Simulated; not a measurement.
# SbC, a composed functional: a self-consistent calculation at fixed positions

Program: an electronic-structure code (development build), plane waves with its own PAW datasets. The system is an isolated atom, molecule or cluster in a periodic box.

## Input

Lengths are in Å, energies in eV and positions fractional. Keys for the starting density, mixing and convergence are left out.

```yaml
crystal:
  lattice:
    - [11.962806, 0.0, 0.0]
    - [0.0, 11.962806, 0.0]
    - [0.0, 0.0, 11.962806]
  atoms:
    - { symbol: Sb, position: [0.5, 0.5, 0.414075207], spin: 0.5 }
    - { symbol: C, position: [0.5, 0.5, 0.585924793], spin: 0.5 }
kpoints:
  mp_grid: { grid: [1, 1, 1], shift: [0.0, 0.0, 0.0] }
magnetization:
  spin_polarized: true
scf:
  occupations: { method: fermi_dirac, width: 0.0151 }
hamiltonian:
  pseudopotentials: { kind: paw }
  xc: { exchange: { b88: 0.75, rpw86: 0.25 }, correlation: lyp }
basis:
  ecutwfc: 420
```

## Result

- Free energy: -6755.2131 eV per cell, -3377.6065 eV per atom (its zero depends on the PAW datasets)
- Energy extrapolated to zero smearing: -6755.2131 eV per cell
- Valence electrons: 19
- k-points at the start of the run: 1
- Spin: collinear
- Total spin moment of the cell: about 1.0 μB

Electrons near each atom are the smooth valence density's integral over a sphere (radii in Å: Sb 1.40, C 1.06). The spheres may overlap, only waves up to 11 Å⁻¹ are summed, and the values aren't ionic charges. The spin moments are the program's own, from other spheres that don't overlap.

| Atom | Electrons | Spin moment, μB |
|---|---|---|
| Sb 1 | 12.99 | 0.01 |
| C 2 | 3.18 | 0.69 |

Long-wave Fourier components of the smooth valence density, as its integral over the cell times exp(-iG·r), in electrons:

| h k l | d, Å | Re | Im |
|---|---|---|---|
| 0 0 1 | 11.963 | -15.7 | -5.20 |
| 0 1 0 | 11.963 | -18.2 | 0.00 |
| 1 0 0 | 11.963 | -18.2 | 0.00 |
| 0 1 1 | 8.459 | 15.0 | 5.02 |
| 0 1 -1 | 8.459 | 15.0 | -5.02 |
| 1 0 1 | 8.459 | 15.0 | 5.02 |
| 1 0 -1 | 8.459 | 15.0 | -5.02 |
| 1 1 0 | 8.459 | 17.4 | 0.00 |
| 1 -1 0 | 8.459 | 17.4 | 0.00 |
| 1 1 1 | 6.907 | -14.4 | -4.84 |
| 1 1 -1 | 6.907 | -14.4 | 4.84 |
| 1 -1 1 | 6.907 | -14.4 | -4.84 |
| 1 -1 -1 | 6.907 | -14.4 | 4.84 |
| 0 0 2 | 5.981 | 7.81 | 8.04 |

This state isn't known to be the ground state.
